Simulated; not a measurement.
# DyPd3, a composed functional: a self-consistent calculation at fixed positions

Program: an electronic-structure code (development build), plane waves with its own PAW datasets. The cell is a known structure type with other elements put in, at an estimated volume. It was generated, and needn't be a real material.

## Input

Lengths are in Å, energies in eV and positions fractional. Keys for the starting density, mixing and convergence are left out.

```yaml
crystal:
  lattice:
    - [4.147925, 0.0, 0.0]
    - [0.0, 4.147925, 0.0]
    - [0.0, 0.0, 4.147925]
  atoms:
    - { symbol: Dy, position: [0.0, 0.0, 0.0] }
    - { symbol: Pd, position: [0.0, 0.5, 0.5] }
    - { symbol: Pd, position: [0.5, 0.0, 0.5] }
    - { symbol: Pd, position: [0.5, 0.5, 0.0] }
kpoints:
  mp_grid: { grid: [4, 4, 4], shift: [0.0, 0.0, 0.0] }
magnetization:
  spin_polarized: false
scf:
  occupations: { method: fermi_dirac, width: 0.0223 }
  lower_state_search: standard
hamiltonian:
  pseudopotentials: { kind: paw }
  xc: { exchange: r2scan, correlation: pbesol }
basis:
  ecutwfc: 500
```

## Result

- Free energy: -31609.9182 eV per cell, -7902.4796 eV per atom (its zero depends on the PAW datasets)
- Energy extrapolated to zero smearing: -31609.8983 eV per cell
- Valence electrons: 74
- k-points at the start of the run: 36 (the crystal's symmetry wasn't imposed)
- Spin: not polarised

Electrons near each atom are the smooth valence density's integral over a sphere (radii in Å: Dy 1.40, Pd 1.40). The spheres may overlap, only waves up to 11 Å⁻¹ are summed, and the values aren't ionic charges.

| Atom | Electrons |
|---|---|
| Dy 1 | 17.89 |
| Pd 2 | 17.33 |
| Pd 3 | 17.33 |
| Pd 4 | 17.33 |

Long-wave Fourier components of the smooth valence density, as its integral over the cell times exp(-iG·r), in electrons:

| h k l | d, Å | Re | Im |
|---|---|---|---|
| 0 0 1 | 4.148 | 0.92 | 0.00 |
| 0 1 0 | 4.148 | 0.92 | 0.00 |
| 1 0 0 | 4.148 | 0.92 | 0.00 |
| 0 1 1 | 2.933 | 0.88 | 0.00 |
| 0 1 -1 | 2.933 | 0.88 | 0.00 |
| 1 0 1 | 2.933 | 0.88 | 0.00 |
| 1 0 -1 | 2.933 | 0.88 | 0.00 |
| 1 1 0 | 2.933 | 0.88 | 0.00 |
| 1 -1 0 | 2.933 | 0.88 | 0.00 |
| 1 1 1 | 2.395 | 38.7 | 0.00 |
| 1 1 -1 | 2.395 | 38.7 | 0.00 |
| 1 -1 1 | 2.395 | 38.7 | 0.00 |
| 1 -1 -1 | 2.395 | 38.7 | 0.00 |
| 0 0 2 | 2.074 | 32.5 | 0.00 |

This state isn't known to be the ground state.
